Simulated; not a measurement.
# Hg5Sr, a composed functional: a self-consistent calculation at fixed positions

Program: an electronic-structure code (development build), plane waves with its own PAW datasets. The cell is a known structure type with other elements put in, at an estimated volume, with no exact symmetry. It was generated, and needn't be a real material.

## Input

Lengths are in Å, energies in eV and positions fractional. Keys for the starting density, mixing and convergence are left out.

```yaml
crystal:
  lattice:
    - [6.30432292, -0.00401981, 4.514e-05]
    - [-3.15564255, 5.46002581, -0.00106941]
    - [3.511e-05, -0.00093197, 4.86102025]
  atoms:
    - { symbol: Hg, position: [0.308122, 0.680754, 0.037481] }
    - { symbol: Hg, position: [0.664678, 0.310056, 0.993653] }
    - { symbol: Sr, position: [0.995083, 0.952723, 0.011563] }
    - { symbol: Hg, position: [0.52316, 0.017495, 0.501975] }
    - { symbol: Hg, position: [0.521175, 0.510461, 0.519922] }
    - { symbol: Hg, position: [0.990825, 0.496232, 0.461936] }
kpoints:
  mp_grid: { grid: [4, 4, 4], shift: [0.5, 0.5, 0.5] }
magnetization:
  spin_polarized: false
scf:
  occupations: { method: fermi_dirac }
  lower_state_search: "off"
hamiltonian:
  pseudopotentials: { kind: paw }
  xc:
    exchange: { pbe: { weight: 1.0, kappa: 0.876, mu: 0.2172 } }
    correlation: lda
basis:
  ecutwfc: 420
```

## Result

- Free energy: -73119.9990 eV per cell, -12186.6665 eV per atom (its zero depends on the PAW datasets)
- Energy extrapolated to zero smearing: -73119.9312 eV per cell
- Valence electrons: 110
- k-points at the start of the run: 32
- Spin: not polarised

Electrons near each atom are the smooth valence density's integral over a sphere (radii in Å: Hg 1.40, Sr 1.40). The spheres may overlap, only waves up to 11 Å⁻¹ are summed, and the values aren't ionic charges.

| Atom | Electrons |
|---|---|
| Hg 1 | 18.66 |
| Hg 2 | 18.66 |
| Sr 3 | 7.95 |
| Hg 4 | 18.64 |
| Hg 5 | 18.59 |
| Hg 6 | 18.66 |

Long-wave Fourier components of the smooth valence density, as its integral over the cell times exp(-iG·r), in electrons:

| h k l | d, Å | Re | Im |
|---|---|---|---|
| 1 -1 0 | 5.462 | -32.5 | -4.35 |
| 0 1 0 | 5.458 | -23.8 | 0.66 |
| 1 0 0 | 5.456 | -24.4 | 4.69 |
| 0 0 1 | 4.861 | -9.47 | -5.32 |
| 1 -1 1 | 3.632 | 3.64 | 4.67 |
| 1 -1 -1 | 3.631 | -1.83 | -8.51 |
| 0 1 -1 | 3.631 | 4.51 | -0.66 |
| 1 0 -1 | 3.630 | 11.3 | -0.47 |
| 0 1 1 | 3.629 | 11.5 | 4.52 |
| 1 0 1 | 3.629 | 3.96 | -10.2 |
| 1 -2 0 | 3.153 | 15.8 | -2.69 |
| 2 -1 0 | 3.152 | 16.6 | 1.52 |
| 1 1 0 | 3.150 | 17.5 | 4.21 |
| 2 -2 0 | 2.731 | 34.6 | -4.01 |

This state isn't known to be the ground state.
